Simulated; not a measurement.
# Sr2O6Ce2, r2SCAN: a self-consistent calculation at fixed positions

Program: an electronic-structure code (development build), plane waves with its own PAW datasets. The cell is a known structure type with other elements put in, at an estimated volume. It was generated, and needn't be a real material.

## Input

Lengths are in Å, energies in eV and positions fractional. Keys for the starting density, mixing and convergence are left out.

```yaml
crystal:
  lattice:
    - [0.0, 5.902617, 0.0]
    - [5.902617, 0.0, 0.0]
    - [2.951308, 2.951308, -4.174995]
  atoms:
    - { symbol: Sr, position: [0.75, 0.25, 0.5] }
    - { symbol: Sr, position: [0.25, 0.75, 0.5] }
    - { symbol: O, position: [0.25, 0.25, 0.5] }
    - { symbol: O, position: [0.75, 0.75, 0.5] }
    - { symbol: Ce, position: [0.0, 0.0, 0.0] }
    - { symbol: Ce, position: [0.5, 0.5, 0.0] }
    - { symbol: O, position: [0.7451, 0.2451, 0.0] }
    - { symbol: O, position: [0.2451, 0.2549, 0.0] }
    - { symbol: O, position: [0.2549, 0.7549, 0.0] }
    - { symbol: O, position: [0.7549, 0.7451, 0.0] }
kpoints:
  mp_grid: { grid: [4, 4, 4], shift: [0.0, 0.0, 0.0] }
magnetization:
  spin_polarized: false
scf:
  occupations: { method: fermi_dirac }
  lower_state_search: standard
hamiltonian:
  pseudopotentials: { kind: paw }
  xc: r2scan
basis:
  ecutwfc: 500
```

## Result

- Free energy: -23716.1504 eV per cell, -2371.6150 eV per atom (its zero depends on the PAW datasets)
- Energy extrapolated to zero smearing: -23716.1504 eV per cell
- Valence electrons: 80
- k-points at the start of the run: 13
- Spin: not polarised

Electrons near each atom are the smooth valence density's integral over a sphere (radii in Å: Sr 1.40, O 0.95, Ce 1.40). The spheres may overlap, only waves up to 11 Å⁻¹ are summed, and the values aren't ionic charges.

| Atom | Electrons |
|---|---|
| Sr 1 | 7.94 |
| Sr 2 | 7.94 |
| O 3 | 5.81 |
| O 4 | 5.81 |
| Ce 5 | 10.23 |
| Ce 6 | 10.23 |
| O 7 | 5.81 |
| O 8 | 5.81 |
| O 9 | 5.81 |
| O 10 | 5.81 |

Long-wave Fourier components of the smooth valence density, as the integral over the cell of the density times exp(-iG·r), in electrons:

| h k l | d, Å | Re | Im |
|---|---|---|---|
| 0 0 1 | 4.175 | 12.3 | 0.00 |
| 1 1 1 | 4.174 | 12.3 | 0.00 |
| 1 -1 0 | 4.174 | 12.3 | 0.00 |
| 1 1 0 | 2.952 | 8.93 | 0.00 |
| 1 1 2 | 2.952 | 8.93 | 0.00 |
| 1 -1 1 | 2.952 | 8.93 | 0.00 |
| 1 -1 -1 | 2.952 | 8.93 | 0.00 |
| 0 2 1 | 2.951 | 8.98 | 0.00 |
| 2 0 1 | 2.951 | 8.98 | 0.00 |
| 1 2 1 | 2.517 | 0.99 | 0.00 |
| 1 2 2 | 2.517 | 0.99 | 0.00 |
| 1 -2 0 | 2.517 | -0.99 | 0.00 |
| 2 1 1 | 2.517 | -0.99 | 0.00 |
| 2 1 2 | 2.517 | -0.99 | 0.00 |

This state isn't known to be the ground state. Spin polarisation was switched off, and a magnetic state may lie much lower.
